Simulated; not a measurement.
# Fe2Se8Sc4, PBE: a self-consistent calculation at fixed positions

Program: an electronic-structure code (development build), plane waves with its own PAW datasets. The cell is a known structure type with other elements put in, at an estimated volume. It was generated, and needn't be a real material.

## Input

Lengths are in Å, energies in eV and positions fractional. Keys for the starting density, mixing and convergence are left out.

```yaml
crystal:
  lattice:
    - [0.0, 5.527416, 5.527416]
    - [5.527416, 0.0, 5.527416]
    - [5.527416, 5.527416, 0.0]
  atoms:
    - { symbol: Fe, position: [0.125, 0.125, 0.125] }
    - { symbol: Fe, position: [0.875, 0.875, 0.875] }
    - { symbol: Se, position: [0.2554, 0.2554, 0.2554] }
    - { symbol: Se, position: [0.2662, 0.7446, 0.7446] }
    - { symbol: Se, position: [0.2554, 0.2554, 0.7338] }
    - { symbol: Se, position: [0.7446, 0.2662, 0.7446] }
    - { symbol: Se, position: [0.7338, 0.2554, 0.2554] }
    - { symbol: Se, position: [0.7446, 0.7446, 0.7446] }
    - { symbol: Se, position: [0.2554, 0.7338, 0.2554] }
    - { symbol: Se, position: [0.7446, 0.7446, 0.2662] }
    - { symbol: Sc, position: [0.5, 0.5, 0.5] }
    - { symbol: Sc, position: [0.0, 0.5, 0.5] }
    - { symbol: Sc, position: [0.5, 0.5, 0.0] }
    - { symbol: Sc, position: [0.5, 0.0, 0.5] }
kpoints:
  mp_grid: { grid: [3, 3, 3], shift: [0.0, 0.0, 0.0] }
magnetization:
  spin_polarized: false
scf:
  occupations: { method: fermi_dirac }
  lower_state_search: "off"
hamiltonian:
  pseudopotentials: { kind: paw }
  xc: pbe
basis:
  ecutwfc: 420
```

## Result

- Free energy: -61270.5398 eV per cell, -4376.4671 eV per atom (its zero depends on the PAW datasets)
- Energy extrapolated to zero smearing: -61270.1871 eV per cell
- Valence electrons: 204
- k-points at the start of the run: 4
- Spin: not polarised

Electrons near each atom are the smooth valence density's integral over a sphere (radii in Å: Fe 1.40, Se 1.40, Sc 1.40). The spheres may overlap, only waves up to 11 Å⁻¹ are summed, and the values aren't ionic charges.

| Atom | Electrons |
|---|---|
| Fe 1 | 15.31 |
| Fe 2 | 15.31 |
| Se 3 | 15.12 |
| Se 4 | 15.12 |
| Se 5 | 15.12 |
| Se 6 | 15.12 |
| Se 7 | 15.12 |
| Se 8 | 15.12 |
| Se 9 | 15.12 |
| Se 10 | 15.12 |
| Sc 11 | 9.52 |
| Sc 12 | 9.52 |
| Sc 13 | 9.52 |
| Sc 14 | 9.52 |

Long-wave Fourier components of the smooth valence density, as its integral over the cell times exp(-iG·r), in electrons:

| h k l | d, Å | Re | Im |
|---|---|---|---|
| 0 0 1 | 6.383 | -3.95 | 0.00 |
| 0 1 0 | 6.383 | -3.95 | 0.00 |
| 1 0 0 | 6.383 | -3.95 | 0.00 |
| 1 1 1 | 6.383 | 3.95 | 0.00 |
| 0 1 -1 | 3.909 | 26.1 | 0.00 |
| 1 0 -1 | 3.909 | 26.1 | 0.00 |
| 1 1 2 | 3.909 | -26.1 | 0.00 |
| 1 2 1 | 3.909 | -26.1 | 0.00 |
| 1 -1 0 | 3.909 | 26.1 | 0.00 |
| 2 1 1 | 3.909 | -26.1 | 0.00 |
| 0 1 2 | 3.333 | -29.0 | 0.00 |
| 0 2 1 | 3.333 | -29.0 | 0.00 |
| 1 0 2 | 3.333 | -29.0 | 0.00 |
| 1 1 -1 | 3.333 | 29.0 | 0.00 |

This state isn't known to be the ground state.
